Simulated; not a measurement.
# P8Pd8Sr4, a composed functional +U: a self-consistent calculation at fixed positions

Program: an electronic-structure code (development build), plane waves with its own PAW datasets. The cell is strained, with displaced atoms. It was generated, and needn't be a real material.

## Input

Lengths are in Å, energies in eV and positions fractional. Keys for the starting density, mixing and convergence are left out.

```yaml
crystal:
  lattice:
    - [2.127567, 6.312038, 4.806491]
    - [6.322987, -2.006159, 4.704449]
    - [2.088656, 2.01656, -4.675029]
  atoms:
    - { symbol: P, position: [0.190015, 0.099852, 0.508989] }
    - { symbol: P, position: [0.193419, 0.590965, 0.003878] }
    - { symbol: P, position: [0.696753, 0.346521, 0.276856] }
    - { symbol: P, position: [0.689753, 0.855288, 0.776456] }
    - { symbol: P, position: [0.310194, 0.146387, 0.2262] }
    - { symbol: P, position: [0.3085, 0.653947, 0.726536] }
    - { symbol: P, position: [0.803655, 0.409517, 0.987325] }
    - { symbol: P, position: [0.800553, 0.909555, 0.484445] }
    - { symbol: Pd, position: [0.373317, 0.439688, 0.3064] }
    - { symbol: Pd, position: [0.380731, 0.931774, 0.806196] }
    - { symbol: Pd, position: [0.871783, 0.186473, 0.564863] }
    - { symbol: Pd, position: [0.874962, 0.690767, 0.068455] }
    - { symbol: Pd, position: [0.121175, 0.311754, 0.942653] }
    - { symbol: Pd, position: [0.130381, 0.803044, 0.436499] }
    - { symbol: Pd, position: [0.627144, 0.062381, 0.187154] }
    - { symbol: Pd, position: [0.623333, 0.558576, 0.695224] }
    - { symbol: Sr, position: [0.004667, 0.002856, 0.000996] }
    - { symbol: Sr, position: [0.006671, 0.497151, 0.495996] }
    - { symbol: Sr, position: [0.495591, 0.257441, 0.765475] }
    - { symbol: Sr, position: [0.498515, 0.749138, 0.252586] }
kpoints:
  mp_grid: { grid: [3, 3, 4], shift: [0.5, 0.0, 0.0] }
magnetization:
  spin_polarized: false
scf:
  occupations: { method: fermi_dirac }
  lower_state_search: "off"
hamiltonian:
  pseudopotentials: { kind: paw }
  xc: { exchange: rpw86, correlation: none }
  hubbard:
    projectors: all-electron-ortho-atomic
    sites: [{ species: Pd, l: d, u_eff: 3.84 }]
basis:
  ecutwfc: 420
```

## Result

- Free energy: -75746.1581 eV per cell, -3787.3079 eV per atom (its zero depends on the PAW datasets)
- Energy extrapolated to zero smearing: -75746.0589 eV per cell
- Valence electrons: 224
- k-points at the start of the run: 19
- Spin: not polarised

Electrons near each atom are the smooth valence density's integral over a sphere (radii in Å: P 1.39, Pd 1.40, Sr 1.40). The spheres may overlap, only waves up to 11 Å⁻¹ are summed, and the values aren't ionic charges.

| Atom | Electrons |
|---|---|
| P 1 | 4.99 |
| P 2 | 5.04 |
| P 3 | 5.04 |
| P 4 | 5.05 |
| P 5 | 5.05 |
| P 6 | 5.12 |
| P 7 | 5.05 |
| P 8 | 5.03 |
| Pd 9 | 17.65 |
| Pd 10 | 17.67 |
| Pd 11 | 17.66 |
| Pd 12 | 17.64 |
| Pd 13 | 17.65 |
| Pd 14 | 17.63 |
| Pd 15 | 17.69 |
| Pd 16 | 17.67 |
| Sr 17 | 8.20 |
| Sr 18 | 8.20 |
| Sr 19 | 8.21 |
| Sr 20 | 8.20 |

Eigenvalues of the Hubbard occupation matrices (for one spin):

- Pd 9 4d: 0.94 0.94 0.94 0.97 0.97
- Pd 10 4d: 0.94 0.94 0.94 0.97 0.97
- Pd 11 4d: 0.93 0.94 0.94 0.97 0.97
- Pd 12 4d: 0.94 0.94 0.94 0.97 0.97
- Pd 13 4d: 0.94 0.94 0.94 0.97 0.97
- Pd 14 4d: 0.93 0.94 0.95 0.97 0.97
- Pd 15 4d: 0.93 0.93 0.94 0.97 0.97
- Pd 16 4d: 0.93 0.94 0.94 0.97 0.97

Long-wave Fourier components of the smooth valence density, as its integral over the cell times exp(-iG·r), in electrons:

| h k l | d, Å | Re | Im |
|---|---|---|---|
| 1 0 0 | 7.692 | -0.92 | -0.30 |
| 0 1 0 | 7.347 | -1.14 | 0.37 |
| 1 1 0 | 6.503 | 1.19 | 0.67 |
| 0 0 1 | 5.271 | 1.41 | -0.81 |
| 0 1 -1 | 4.946 | -0.53 | -1.32 |
| 1 1 -1 | 4.710 | -88.0 | -1.81 |
| 1 -1 0 | 4.602 | -1.76 | 2.75 |
| 1 0 -1 | 4.387 | 0.25 | 2.46 |
| 1 0 1 | 4.311 | -0.86 | -0.66 |
| 2 1 0 | 3.998 | -1.15 | 0.55 |
| 1 2 0 | 3.850 | 5.28 | -0.56 |
| 2 0 0 | 3.846 | 7.20 | -0.61 |
| 0 1 1 | 3.830 | 7.25 | -0.81 |
| 1 -1 1 | 3.767 | 10.1 | -0.92 |

This state isn't known to be the ground state.
